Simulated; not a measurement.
# Ge2O6Li4, BLYP: a self-consistent calculation at fixed positions

Program: an electronic-structure code (development build), plane waves with its own PAW datasets. The cell matches entry 8103600 of the Crystallography Open Database, at 1.023 times its volume per atom.

## Input

Lengths are in Å, energies in eV and positions fractional. Keys for the starting density, mixing and convergence are left out.

```yaml
crystal:
  lattice:
    - [0.0, 5.522748, 0.0]
    - [4.85369, -2.761374, 0.0]
    - [0.0, 0.0, -4.879889]
  atoms:
    - { symbol: Ge, position: [0.1782, 0.0, 0.5] }
    - { symbol: Ge, position: [0.8218, 0.0, 0.0] }
    - { symbol: O, position: [0.1315, 0.0, 0.1297] }
    - { symbol: O, position: [0.8685, 0.0, 0.6297] }
    - { symbol: Li, position: [0.5198, 0.3516, 0.9847] }
    - { symbol: Li, position: [0.4802, 0.6484, 0.4847] }
    - { symbol: Li, position: [0.1682, 0.6484, 0.9847] }
    - { symbol: Li, position: [0.8318, 0.3516, 0.4847] }
    - { symbol: O, position: [0.4695, 0.3044, 0.5914] }
    - { symbol: O, position: [0.5305, 0.6956, 0.0914] }
    - { symbol: O, position: [0.1651, 0.6956, 0.5914] }
    - { symbol: O, position: [0.8349, 0.3044, 0.0914] }
kpoints:
  mp_grid: { grid: [4, 4, 4], shift: [0.0, 0.5, 0.5] }
magnetization:
  spin_polarized: false
scf:
  occupations: { method: cold, width: 0.0362 }
  lower_state_search: "off"
hamiltonian:
  pseudopotentials: { kind: paw }
  xc: blyp
basis:
  ecutwfc: 420
```

## Result

- Free energy: -12856.1754 eV per cell, -1071.3479 eV per atom (its zero depends on the PAW datasets)
- Energy extrapolated to zero smearing: -12856.1754 eV per cell
- Valence electrons: 76
- k-points at the start of the run: 12
- Spin: not polarised

Electrons near each atom are the smooth valence density's integral over a sphere (radii in Å: Ge 1.40, O 0.95, Li 1.40). The spheres may overlap, only waves up to 11 Å⁻¹ are summed, and the values aren't ionic charges.

| Atom | Electrons |
|---|---|
| Ge 1 | 14.85 |
| Ge 2 | 14.85 |
| O 3 | 5.79 |
| O 4 | 5.79 |
| Li 5 | 3.51 |
| Li 6 | 3.51 |
| Li 7 | 3.51 |
| Li 8 | 3.51 |
| O 9 | 5.79 |
| O 10 | 5.79 |
| O 11 | 5.79 |
| O 12 | 5.79 |

Long-wave Fourier components of the smooth valence density, as its integral over the cell times exp(-iG·r), in electrons:

| h k l | d, Å | Re | Im |
|---|---|---|---|
| 0 1 0 | 4.854 | 21.0 | 0.00 |
| 1 0 0 | 4.800 | 9.83 | 0.00 |
| 1 -1 0 | 4.800 | 9.83 | 0.00 |
| 1 0 1 | 3.422 | 0.75 | 19.0 |
| 1 0 -1 | 3.422 | -0.75 | 19.0 |
| 1 -1 1 | 3.422 | 0.75 | 19.0 |
| 1 -1 -1 | 3.422 | -0.75 | 19.0 |
| 1 1 0 | 2.792 | 24.7 | 0.00 |
| 1 -2 0 | 2.792 | 24.7 | 0.00 |
| 2 -1 0 | 2.761 | -26.2 | 0.00 |
| 0 0 2 | 2.440 | 29.4 | -20.6 |
| 0 2 0 | 2.427 | 10.3 | 0.00 |
| 1 1 1 | 2.423 | -12.0 | 5.35 |
| 1 1 -1 | 2.423 | 12.0 | 5.35 |

This state isn't known to be the ground state.
